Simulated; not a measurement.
# N5Pt3Ca2, r2SCAN: a self-consistent calculation at fixed positions

Program: an electronic-structure code (development build), plane waves with its own PAW datasets. The cell is a known structure type with other elements put in, then strained and with its atoms displaced. It was generated, and needn't be a real material.

## Input

Lengths are in Å, energies in eV and positions fractional. Keys for the starting density, mixing and convergence are left out.

```yaml
crystal:
  lattice:
    - [-0.025407, 4.324589, 0.007951]
    - [0.603329, -2.155704, 5.522375]
    - [7.133563, -2.20384, -0.029383]
  atoms:
    - { symbol: "N", position: [0.39869, 0.992264, 0.27377] }
    - { symbol: "N", position: [0.115327, 0.001969, 0.713754] }
    - { symbol: "N", position: [0.469834, 0.976685, 0.898489] }
    - { symbol: "N", position: [0.613724, 0.004177, 0.119019] }
    - { symbol: "N", position: [0.68013, 0.519197, 0.479304] }
    - { symbol: Pt, position: [0.8575, 0.886088, 0.397739] }
    - { symbol: Pt, position: [0.587006, 0.112498, 0.597235] }
    - { symbol: Pt, position: [0.98447, 0.006927, 0.992131] }
    - { symbol: Ca, position: [0.052203, 0.447504, 0.22752] }
    - { symbol: Ca, position: [0.378123, 0.569655, 0.779493] }
kpoints:
  mp_grid: { grid: [5, 3, 3], shift: [0.0, 0.5, 0.5] }
magnetization:
  spin_polarized: false
scf:
  occupations: { method: fermi_dirac }
  lower_state_search: "off"
hamiltonian:
  pseudopotentials: { kind: paw }
  xc: r2scan
basis:
  ecutwfc: 500
```

## Result

- Free energy: -43165.8967 eV per cell, -4316.5897 eV per atom (its zero depends on the PAW datasets)
- Energy extrapolated to zero smearing: -43165.7774 eV per cell
- Valence electrons: 99
- k-points at the start of the run: 23
- Spin: not polarised

Electrons near each atom are the smooth valence density's integral over a sphere (radii in Å: N 1.02, Pt 1.40, Ca 1.40). The spheres may overlap, only waves up to 11 Å⁻¹ are summed, and the values aren't ionic charges.

| Atom | Electrons |
|---|---|
| N 1 | 4.62 |
| N 2 | 4.54 |
| N 3 | 4.83 |
| N 4 | 4.92 |
| N 5 | 4.56 |
| Pt 6 | 16.99 |
| Pt 7 | 16.79 |
| Pt 8 | 17.05 |
| Ca 9 | 8.28 |
| Ca 10 | 8.27 |

Long-wave Fourier components of the smooth valence density, as its integral over the cell times exp(-iG·r), in electrons:

| h k l | d, Å | Re | Im |
|---|---|---|---|
| 0 0 1 | 7.083 | -6.81 | -0.71 |
| 0 1 0 | 5.528 | 37.1 | 1.44 |
| 0 1 1 | 4.593 | 9.13 | 0.62 |
| 0 1 -1 | 4.156 | -1.58 | -1.34 |
| 1 -1 -1 | 3.920 | 3.45 | 10.9 |
| 1 0 0 | 3.905 | 2.96 | 12.2 |
| 1 0 -1 | 3.852 | 4.70 | 0.72 |
| 1 -1 0 | 3.821 | 5.05 | 6.51 |
| 0 0 2 | 3.541 | 6.21 | 2.28 |
| 1 -1 -2 | 3.138 | 16.1 | -27.8 |
| 0 1 2 | 3.132 | 2.14 | -1.72 |
| 1 0 1 | 3.107 | 16.6 | -26.2 |
| 1 0 -2 | 3.027 | 6.37 | 7.08 |
| 1 -1 1 | 2.991 | 5.94 | 6.86 |

This state isn't known to be the ground state.
